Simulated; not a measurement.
# Ni4S8, PBEsol: a self-consistent calculation at fixed positions

Program: an electronic-structure code (development build), plane waves with its own PAW datasets. The cell is a known structure type with other elements put in, then strained and with its atoms displaced. It was generated, and needn't be a real material.

## Input

Lengths are in Å, energies in eV and positions fractional. Keys for the starting density, mixing and convergence are left out.

```yaml
crystal:
  lattice:
    - [5.443977, -0.05819, -0.10423]
    - [-0.05819, 5.793376, -0.058143]
    - [-0.10423, -0.058143, 5.663583]
  atoms:
    - { symbol: Ni, position: [0.997401, 0.991462, 0.995309], spin: 2.0 }
    - { symbol: Ni, position: [0.506467, 0.984109, 0.497447], spin: 2.0 }
    - { symbol: Ni, position: [0.510505, 0.495433, 0.984261], spin: 2.0 }
    - { symbol: Ni, position: [0.006149, 0.517804, 0.497636], spin: 2.0 }
    - { symbol: S, position: [0.376494, 0.387722, 0.397364] }
    - { symbol: S, position: [0.083395, 0.606771, 0.906386] }
    - { symbol: S, position: [0.874482, 0.074685, 0.625872] }
    - { symbol: S, position: [0.601215, 0.893599, 0.135679] }
    - { symbol: S, position: [0.594763, 0.603593, 0.612055] }
    - { symbol: S, position: [0.878651, 0.388618, 0.130051] }
    - { symbol: S, position: [0.114214, 0.897721, 0.392014] }
    - { symbol: S, position: [0.397132, 0.126248, 0.882227] }
kpoints:
  mp_grid: { grid: [4, 3, 3], shift: [0.0, 0.0, 0.5] }
magnetization:
  spin_polarized: true
scf:
  occupations: { method: fermi_dirac }
hamiltonian:
  pseudopotentials: { kind: paw }
  xc: pbesol
basis:
  ecutwfc: 420
```

## Result

- Free energy: -30302.6922 eV per cell, -2525.2244 eV per atom (its zero depends on the PAW datasets)
- Energy extrapolated to zero smearing: -30302.5546 eV per cell
- Valence electrons: 120
- k-points at the start of the run: 19
- Spin: collinear, with every site's spin moment under 0.01 μB

Electrons near each atom are the smooth valence density's integral over a sphere (radii in Å: Ni 1.38, S 1.32). The spheres may overlap, only waves up to 11 Å⁻¹ are summed, and the values aren't ionic charges.

| Atom | Electrons |
|---|---|
| Ni 1 | 17.81 |
| Ni 2 | 18.13 |
| Ni 3 | 17.85 |
| Ni 4 | 17.81 |
| S 5 | 5.46 |
| S 6 | 5.39 |
| S 7 | 5.48 |
| S 8 | 5.36 |
| S 9 | 5.51 |
| S 10 | 5.45 |
| S 11 | 5.44 |
| S 12 | 5.32 |

Long-wave Fourier components of the smooth valence density, as its integral over the cell times exp(-iG·r), in electrons:

| h k l | d, Å | Re | Im |
|---|---|---|---|
| 0 1 0 | 5.792 | 0.33 | 3.85 |
| 0 0 1 | 5.660 | -0.69 | 1.03 |
| 1 0 0 | 5.440 | -0.40 | 1.81 |
| 0 1 -1 | 4.091 | -0.89 | -2.56 |
| 1 -1 0 | 4.008 | 0.59 | -1.47 |
| 0 1 1 | 4.006 | -0.34 | -4.10 |
| 1 0 -1 | 3.998 | 1.24 | 2.98 |
| 1 1 0 | 3.924 | -0.23 | 3.10 |
| 1 0 1 | 3.850 | 0.51 | 0.51 |
| 1 -1 -1 | 3.292 | 44.9 | -7.11 |
| 1 1 -1 | 3.289 | 47.2 | -3.71 |
| 1 -1 1 | 3.250 | 46.0 | -0.12 |
| 1 1 1 | 3.164 | 44.6 | 1.72 |
| 0 2 0 | 2.896 | 57.2 | 2.29 |

This state isn't known to be the ground state.
